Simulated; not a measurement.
# Re8Si8, a composed functional: a self-consistent calculation at fixed positions

Program: an electronic-structure code (development build), plane waves with its own PAW datasets. The cell is a slab in vacuum. It was generated, and needn't be a real material.

## Input

Lengths are in Å, energies in eV and positions fractional. Keys for the starting density, mixing and convergence are left out.

```yaml
crystal:
  lattice:
    - [4.805808, 0.0, 0.0]
    - [-0.026421, 6.79531, 0.0]
    - [0.0, 0.0, 23.18719448]
  atoms:
    - { symbol: Re, position: [0.142681, 0.335053, 0.41332635] }
    - { symbol: Re, position: [0.153467, 0.821977, 0.56157356] }
    - { symbol: Re, position: [0.892971, 0.668264, 0.36658165] }
    - { symbol: Re, position: [0.916368, 0.189764, 0.50317295] }
    - { symbol: Re, position: [0.344005, 0.946986, 0.3780853] }
    - { symbol: Re, position: [0.314437, 0.475734, 0.53191456] }
    - { symbol: Re, position: [0.680764, 0.805861, 0.4818042] }
    - { symbol: Re, position: [0.650116, 0.285322, 0.62557533] }
    - { symbol: Si, position: [0.782125, 0.033396, 0.41509805] }
    - { symbol: Si, position: [0.822197, 0.542856, 0.56008854] }
    - { symbol: Si, position: [0.148099, 0.704298, 0.45854525] }
    - { symbol: Si, position: [0.14428, 0.183044, 0.59887745] }
    - { symbol: Si, position: [0.635893, 0.440943, 0.43800215] }
    - { symbol: Si, position: [0.633004, 0.946512, 0.57873443] }
    - { symbol: Si, position: [0.34791, 0.092855, 0.48155319] }
    - { symbol: Si, position: [0.323817, 0.609737, 0.63341835] }
kpoints:
  mp_grid: { grid: [4, 3, 1], shift: [0.5, 0.0, 0.0] }
magnetization:
  spin_polarized: false
scf:
  occupations: { method: fermi_dirac }
  lower_state_search: "off"
hamiltonian:
  pseudopotentials: { kind: paw }
  xc: { exchange: { pbe: 0.18, slater: 0.82 }, correlation: lda }
efield:
  axis: 3
  dipole_correction: true
basis:
  ecutwfc: 420
```

## Result

- Free energy: -90277.6399 eV per cell, -5642.3525 eV per atom (its zero depends on the PAW datasets)
- Energy extrapolated to zero smearing: -90277.4095 eV per cell
- Valence electrons: 152
- k-points at the start of the run: 6
- Spin: not polarised

Electrons near each atom are the smooth valence density's integral over a sphere (radii in Å: Re 1.40, Si 1.40). The spheres may overlap, only waves up to 11 Å⁻¹ are summed, and the values aren't ionic charges.

| Atom | Electrons |
|---|---|
| Re 1 | 13.72 |
| Re 2 | 14.04 |
| Re 3 | 13.41 |
| Re 4 | 14.14 |
| Re 5 | 13.51 |
| Re 6 | 13.99 |
| Re 7 | 14.12 |
| Re 8 | 13.58 |
| Si 9 | 4.14 |
| Si 10 | 3.81 |
| Si 11 | 4.01 |
| Si 12 | 3.59 |
| Si 13 | 3.60 |
| Si 14 | 3.64 |
| Si 15 | 4.06 |
| Si 16 | 3.32 |

Long-wave Fourier components of the smooth valence density, as the integral over the cell of the density times exp(-iG·r), in electrons:

| h k l | d, Å | Re | Im |
|---|---|---|---|
| 0 0 1 | 23.187 | -129 | -7.76 |
| 0 0 2 | 11.594 | 73.9 | 9.78 |
| 0 0 3 | 7.729 | -17.2 | -4.20 |
| 0 1 0 | 6.795 | -0.80 | 2.06 |
| 0 1 1 | 6.521 | 11.6 | -5.83 |
| 0 1 -1 | 6.521 | -11.0 | 3.12 |
| 0 1 2 | 5.862 | -12.1 | 6.25 |
| 0 1 -2 | 5.862 | 13.5 | -5.96 |
| 0 0 4 | 5.797 | -15.2 | -5.80 |
| 0 1 3 | 5.103 | 1.30 | -4.41 |
| 0 1 -3 | 5.103 | -3.46 | 4.26 |
| 1 0 0 | 4.806 | 9.15 | -5.90 |
| 1 0 1 | 4.706 | -12.3 | -2.72 |
| 1 0 -1 | 4.706 | -5.11 | 14.3 |

This state isn't known to be the ground state.
